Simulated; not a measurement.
# Ba2Ti2O6, r2SCAN: a self-consistent calculation at fixed positions

Program: an electronic-structure code (development build), plane waves with its own PAW datasets. The cell matches entry 9014230 of the Crystallography Open Database, at 0.992 times its volume per atom.

## Input

Lengths are in Å, energies in eV and positions fractional. Keys for the starting density, mixing and convergence are left out.

```yaml
crystal:
  lattice:
    - [4.00436041, 3.99318947, 0.0]
    - [3.98205844, -3.99318947, 0.0]
    - [0.01115098, 0.01112106, 3.9931795]
  atoms:
    - { symbol: Ba, position: [0.0, 0.0, 0.0] }
    - { symbol: Ba, position: [0.5, 0.5, 0.0] }
    - { symbol: Ti, position: [0.488, 0.0, 0.488], spin: 1.0 }
    - { symbol: Ti, position: [0.988, 0.5, 0.488], spin: -1.0 }
    - { symbol: O, position: [0.0116, 0.5, 0.0195] }
    - { symbol: O, position: [0.5116, 0.0, 0.0195] }
    - { symbol: O, position: [0.26555, 0.75395, 0.5116] }
    - { symbol: O, position: [0.76555, 0.25395, 0.5116] }
    - { symbol: O, position: [0.26555, 0.24605, 0.5116] }
    - { symbol: O, position: [0.76555, 0.74605, 0.5116] }
kpoints:
  mp_grid: { grid: [3, 3, 5], shift: [0.0, 0.0, 0.0] }
magnetization:
  spin_polarized: true
scf:
  occupations: { method: fermi_dirac }
hamiltonian:
  pseudopotentials: { kind: paw }
  xc: r2scan
total_charge: -1
basis:
  ecutwfc: 500
```

## Result

- Free energy: -20354.2965 eV per cell, -2035.4297 eV per atom (its zero depends on the PAW datasets)
- Energy extrapolated to zero smearing: -20354.2442 eV per cell
- Valence electrons: 81
- k-points at the start of the run: 16
- Spin: collinear
- Total spin moment of the cell: about -0.5 μB

Electrons near each atom are the smooth valence density's integral over a sphere (radii in Å: Ba 1.40, Ti 1.40, O 0.95). The spheres may overlap, only waves up to 11 Å⁻¹ are summed, and the values aren't ionic charges. The spin moments are the program's own, from other spheres that don't overlap.

| Atom | Electrons | Spin moment, μB |
|---|---|---|
| Ba 1 | 7.49 | 0.00 |
| Ba 2 | 7.49 | 0.00 |
| Ti 3 | 12.09 | -0.17 |
| Ti 4 | 12.09 | -0.17 |
| O 5 | 5.80 | 0.00 |
| O 6 | 5.80 | 0.00 |
| O 7 | 5.80 | 0.01 |
| O 8 | 5.80 | 0.01 |
| O 9 | 5.80 | 0.01 |
| O 10 | 5.80 | 0.01 |

Long-wave Fourier components of the smooth valence density, as its integral over the cell times exp(-iG·r), in electrons:

| h k l | d, Å | Re | Im |
|---|---|---|---|
| 0 0 1 | 3.993 | -17.3 | -1.09 |
| 1 1 0 | 3.993 | -17.3 | -1.09 |
| 1 -1 0 | 3.993 | -17.3 | -1.09 |
| 1 1 1 | 2.828 | 11.2 | 4.27 |
| 1 -1 1 | 2.828 | 11.2 | 4.27 |
| 2 0 0 | 2.828 | 11.2 | 4.27 |
| 1 1 -1 | 2.820 | 11.1 | 0.00 |
| 1 -1 -1 | 2.820 | 11.1 | 0.00 |
| 0 2 0 | 2.820 | 11.1 | 0.00 |
| 2 0 1 | 2.312 | 13.7 | -8.51 |
| 0 2 -1 | 2.303 | 14.0 | 2.85 |
| 0 2 1 | 2.303 | 14.0 | -2.85 |
| 2 0 -1 | 2.303 | 14.0 | -2.85 |
| 0 0 2 | 1.997 | 29.3 | -1.86 |

This state isn't known to be the ground state.
